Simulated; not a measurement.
# TbSe, PBE +U with spin-orbit coupling: a self-consistent calculation at fixed positions

Program: an electronic-structure code (development build), plane waves with its own PAW datasets. The cell is a known structure type with other elements put in, at an estimated volume. It was generated, and needn't be a real material.

## Input

Lengths are in Å, energies in eV and positions fractional. Keys for the starting density, mixing and convergence are left out.

```yaml
crystal:
  lattice:
    - [0.0, 2.870409, 2.870409]
    - [2.870409, 0.0, 2.870409]
    - [2.870409, 2.870409, 0.0]
  atoms:
    - { symbol: Tb, position: [0.0, 0.0, 0.0], spin: 6, spin_axis: [0.0, 0.70711, 0.70711] }
    - { symbol: Se, position: [0.5, 0.5, 0.5] }
kpoints:
  mp_grid: { grid: [5, 5, 5], shift: [0.0, 0.0, 0.0] }
magnetization:
  noncollinear: true
  spin_orbit: true
scf:
  occupations: { method: fermi_dirac }
hamiltonian:
  pseudopotentials: { kind: paw_fr }
  xc: pbe
  hubbard:
    projectors: all-electron-ortho-atomic
    sites: [{ species: Tb, l: f, u_eff: 2.48 }]
basis:
  ecutwfc: 420
```

## Result

- Free energy: -15427.4248 eV per cell, -7713.7124 eV per atom (its zero depends on the PAW datasets)
- Energy extrapolated to zero smearing: -15427.3935 eV per cell
- Valence electrons: 35
- k-points at the start of the run: 27
- Spin: spinor wavefunctions
- Total spin moment of the cell: about (0.0, 4.0, 4.0) μB

Electrons near each atom are the smooth valence density's integral over a sphere (radii in Å: Tb 1.40, Se 1.40). The spheres may overlap, only waves up to 11 Å⁻¹ are summed, and the values aren't ionic charges. The spin moments are the program's own, under a smooth weight round each atom that overlaps its neighbours', so an atom can show some of a neighbour's spin and they needn't add up to the total.

| Atom | Electrons | Spin moment (x, y, z), μB |
|---|---|---|
| Tb 1 | 16.79 | 0.00, 3.87, 3.87 |
| Se 2 | 15.25 | 0.00, -0.01, -0.01 |

Eigenvalues of the Hubbard occupation matrices (spin and orbital together):

- Tb 1 4f: 0.01 0.01 0.01 0.01 0.02 0.24 0.99 1.00 1.00 1.00 1.00 1.00 1.00 1.00

Long-wave Fourier components of the smooth valence density, as its integral over the cell times exp(-iG·r), in electrons:

| h k l | d, Å | Re | Im |
|---|---|---|---|
| 0 0 1 | 3.314 | 0.80 | 0.00 |
| 0 1 0 | 3.314 | 0.80 | 0.00 |
| 1 0 0 | 3.314 | 0.80 | 0.00 |
| 1 1 1 | 3.314 | 0.80 | 0.00 |
| 0 1 1 | 2.870 | 21.7 | 0.00 |
| 1 0 1 | 2.870 | 21.7 | 0.00 |
| 1 1 0 | 2.870 | 21.7 | 0.00 |
| 0 1 -1 | 2.030 | 15.7 | 0.00 |
| 1 0 -1 | 2.030 | 15.7 | 0.00 |
| 1 1 2 | 2.030 | 15.7 | 0.00 |
| 1 2 1 | 2.030 | 15.7 | 0.00 |
| 1 -1 0 | 2.030 | 15.7 | 0.00 |
| 2 1 1 | 2.030 | 15.7 | 0.00 |
| 0 1 2 | 1.731 | -0.48 | 0.00 |

This state isn't known to be the ground state. An open f shell has many self-consistent states, and a run often ends in a higher one.
